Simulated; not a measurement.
# Cr2O6Sr2, PBE +U: a self-consistent calculation at fixed positions

Program: an electronic-structure code (development build), plane waves with its own PAW datasets. The cell is a known structure type with other elements put in, at an estimated volume. It was generated, and needn't be a real material.

## Input

Lengths are in Å, energies in eV and positions fractional. Keys for the starting density, mixing and convergence are left out.

```yaml
crystal:
  lattice:
    - [0.0, 3.8551016, 3.8551016]
    - [3.8551016, 0.0, 3.8551016]
    - [3.8551016, 3.8551016, 0.0]
  atoms:
    - { symbol: Cr, position: [0.0, 0.0, 0.0], spin: 2.0 }
    - { symbol: Cr, position: [0.5, 0.5, 0.5], spin: 2.0 }
    - { symbol: O, position: [0.75, 0.25, 0.25] }
    - { symbol: O, position: [0.25, 0.75, 0.75] }
    - { symbol: O, position: [0.25, 0.75, 0.25] }
    - { symbol: O, position: [0.75, 0.25, 0.75] }
    - { symbol: O, position: [0.25, 0.25, 0.75] }
    - { symbol: O, position: [0.75, 0.75, 0.25] }
    - { symbol: Sr, position: [0.25, 0.25, 0.25] }
    - { symbol: Sr, position: [0.75, 0.75, 0.75] }
kpoints:
  mp_grid: { grid: [4, 4, 4], shift: [0.0, 0.0, 0.0] }
magnetization:
  spin_polarized: true
scf:
  occupations: { method: fermi_dirac }
hamiltonian:
  pseudopotentials: { kind: paw }
  xc: pbe
  hubbard:
    projectors: all-electron-ortho-atomic
    sites: [{ species: Cr, l: d, u_eff: 6.72 }]
basis:
  ecutwfc: 420
```

## Result

- Free energy: -17246.6396 eV per cell, -1724.6640 eV per atom (its zero depends on the PAW datasets)
- Energy extrapolated to zero smearing: -17246.5078 eV per cell
- Valence electrons: 84
- k-points at the start of the run: 8
- Spin: collinear
- Total spin moment of the cell: about 4.0 μB

Electrons near each atom are the smooth valence density's integral over a sphere (radii in Å: Cr 1.40, O 0.95, Sr 1.40). The spheres may overlap, only waves up to 11 Å⁻¹ are summed, and the values aren't ionic charges. The spin moments are the program's own, from other spheres that don't overlap.

| Atom | Electrons | Spin moment, μB |
|---|---|---|
| Cr 1 | 14.49 | 2.24 |
| Cr 2 | 14.49 | 2.24 |
| O 3 | 5.72 | -0.23 |
| O 4 | 5.72 | -0.23 |
| O 5 | 5.72 | -0.23 |
| O 6 | 5.72 | -0.23 |
| O 7 | 5.72 | -0.23 |
| O 8 | 5.72 | -0.23 |
| Sr 9 | 8.08 | 0.01 |
| Sr 10 | 8.08 | 0.01 |

Long-wave Fourier components of the smooth valence density, as its integral over the cell times exp(-iG·r), in electrons:

| h k l | d, Å | Re | Im |
|---|---|---|---|
| 0 1 1 | 3.855 | 19.3 | 0.00 |
| 1 0 1 | 3.855 | 19.3 | 0.00 |
| 1 1 0 | 3.855 | 19.3 | 0.00 |
| 0 1 -1 | 2.726 | 17.0 | 0.00 |
| 1 0 -1 | 2.726 | 17.0 | 0.00 |
| 1 1 2 | 2.726 | 17.0 | 0.00 |
| 1 2 1 | 2.726 | 17.0 | 0.00 |
| 1 -1 0 | 2.726 | 17.0 | 0.00 |
| 2 1 1 | 2.726 | 17.0 | 0.00 |
| 0 0 2 | 2.226 | -12.1 | 0.00 |
| 0 2 0 | 2.226 | -12.1 | 0.00 |
| 2 0 0 | 2.226 | -12.1 | 0.00 |
| 2 2 2 | 2.226 | -12.1 | 0.00 |
| 0 2 2 | 1.928 | 34.0 | 0.00 |

This state isn't known to be the ground state.
